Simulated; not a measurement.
# ReO6YSr2, PBE: a self-consistent calculation at fixed positions

Program: an electronic-structure code (development build), plane waves with its own PAW datasets. The cell matches entry 1534232 of the Crystallography Open Database, at 1.028 times its volume per atom.

## Input

Lengths are in Å, energies in eV and positions fractional. Keys for the starting density, mixing and convergence are left out.

```yaml
crystal:
  lattice:
    - [0.0, 4.136422, 4.136422]
    - [4.136422, 0.0, 4.136422]
    - [4.136422, 4.136422, 0.0]
  atoms:
    - { symbol: Re, position: [0.0, 0.0, 0.0] }
    - { symbol: O, position: [0.75, 0.25, 0.25] }
    - { symbol: O, position: [0.25, 0.75, 0.25] }
    - { symbol: O, position: [0.25, 0.75, 0.75] }
    - { symbol: O, position: [0.75, 0.25, 0.75] }
    - { symbol: O, position: [0.25, 0.25, 0.75] }
    - { symbol: O, position: [0.75, 0.75, 0.25] }
    - { symbol: "Y", position: [0.5, 0.5, 0.5] }
    - { symbol: Sr, position: [0.25, 0.25, 0.25] }
    - { symbol: Sr, position: [0.75, 0.75, 0.75] }
kpoints:
  mp_grid: { grid: [4, 4, 4], shift: [0.0, 0.0, 0.0] }
magnetization:
  spin_polarized: false
scf:
  occupations: { method: cold, width: 0.0499 }
  lower_state_search: "off"
hamiltonian:
  pseudopotentials: { kind: paw }
  xc: pbe
basis:
  ecutwfc: 420
```

## Result

- Free energy: -25219.2084 eV per cell, -2521.9208 eV per atom (its zero depends on the PAW datasets)
- Energy extrapolated to zero smearing: -25219.2070 eV per cell
- Valence electrons: 82
- k-points at the start of the run: 8
- Spin: not polarised

Electrons near each atom are the smooth valence density's integral over a sphere (radii in Å: Re 1.40, O 0.95, Y 1.40, Sr 1.40). The spheres may overlap, only waves up to 11 Å⁻¹ are summed, and the values aren't ionic charges.

| Atom | Electrons |
|---|---|
| Re 1 | 13.73 |
| O 2 | 5.69 |
| O 3 | 5.69 |
| O 4 | 5.69 |
| O 5 | 5.69 |
| O 6 | 5.69 |
| O 7 | 5.69 |
| Y 8 | 9.86 |
| Sr 9 | 7.95 |
| Sr 10 | 7.95 |

Long-wave Fourier components of the smooth valence density, as its integral over the cell times exp(-iG·r), in electrons:

| h k l | d, Å | Re | Im |
|---|---|---|---|
| 0 0 1 | 4.776 | 3.42 | 0.00 |
| 0 1 0 | 4.776 | 3.42 | 0.00 |
| 1 0 0 | 4.776 | 3.42 | 0.00 |
| 1 1 1 | 4.776 | 3.42 | 0.00 |
| 0 1 1 | 4.136 | 15.6 | 0.00 |
| 1 0 1 | 4.136 | 15.6 | 0.00 |
| 1 1 0 | 4.136 | 15.6 | 0.00 |
| 0 1 -1 | 2.925 | 13.1 | 0.00 |
| 1 0 -1 | 2.925 | 13.1 | 0.00 |
| 1 1 2 | 2.925 | 13.1 | 0.00 |
| 1 2 1 | 2.925 | 13.1 | 0.00 |
| 1 -1 0 | 2.925 | 13.1 | 0.00 |
| 2 1 1 | 2.925 | 13.1 | 0.00 |
| 0 1 2 | 2.494 | 2.23 | 0.00 |

This state isn't known to be the ground state.
